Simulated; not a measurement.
# NaF, r2SCAN: a self-consistent calculation at fixed positions

Program: an electronic-structure code (development build), plane waves with its own PAW datasets. The cell matches entry 9007463 of the Crystallography Open Database, at 0.997 times its volume per atom.

## Input

Lengths are in Å, energies in eV and positions fractional. Keys for the starting density, mixing and convergence are left out.

```yaml
crystal:
  lattice:
    - [0.0, 2.33366151, 2.33366151]
    - [2.33366151, 0.0, 2.33366151]
    - [2.33366151, 2.33366151, 0.0]
  atoms:
    - { symbol: Na, position: [0.0, 0.0, 0.0] }
    - { symbol: F, position: [0.5, 0.5, 0.5] }
kpoints:
  mp_grid: { grid: [7, 7, 7], shift: [0.0, 0.0, 0.0] }
magnetization:
  spin_polarized: false
scf:
  occupations: { method: methfessel_paxton, width: 0.049 }
  lower_state_search: "off"
hamiltonian:
  pseudopotentials: { kind: paw }
  xc: r2scan
basis:
  ecutwfc: 500
```

## Result

- Free energy: -2301.3640 eV per cell, -1150.6820 eV per atom (its zero depends on the PAW datasets)
- Energy extrapolated to zero smearing: -2301.3640 eV per cell
- Valence electrons: 16
- k-points at the start of the run: 20
- Spin: not polarised

Electrons near each atom are the smooth valence density's integral over a sphere (radii in Å: Na 1.40, F 0.96). The spheres may overlap, only waves up to 11 Å⁻¹ are summed, and the values aren't ionic charges.

| Atom | Electrons |
|---|---|
| Na 1 | 8.41 |
| F 2 | 6.74 |

Long-wave Fourier components of the smooth valence density, as its integral over the cell times exp(-iG·r), in electrons:

| h k l | d, Å | Re | Im |
|---|---|---|---|
| 0 0 1 | 2.695 | 1.15 | 0.00 |
| 0 1 0 | 2.695 | 1.15 | 0.00 |
| 1 0 0 | 2.695 | 1.15 | 0.00 |
| 1 1 1 | 2.695 | 1.15 | 0.00 |
| 0 1 1 | 2.334 | 10.6 | 0.00 |
| 1 0 1 | 2.334 | 10.6 | 0.00 |
| 1 1 0 | 2.334 | 10.6 | 0.00 |
| 1 2 1 | 1.650 | 7.57 | 0.00 |
| 2 1 1 | 1.650 | 7.57 | 0.00 |
| 0 1 -1 | 1.650 | 7.57 | 0.00 |
| 1 0 -1 | 1.650 | 7.57 | 0.00 |
| 1 1 2 | 1.650 | 7.57 | 0.00 |
| 1 -1 0 | 1.650 | 7.57 | 0.00 |
| 0 1 2 | 1.407 | 1.33 | 0.00 |

This state isn't known to be the ground state.
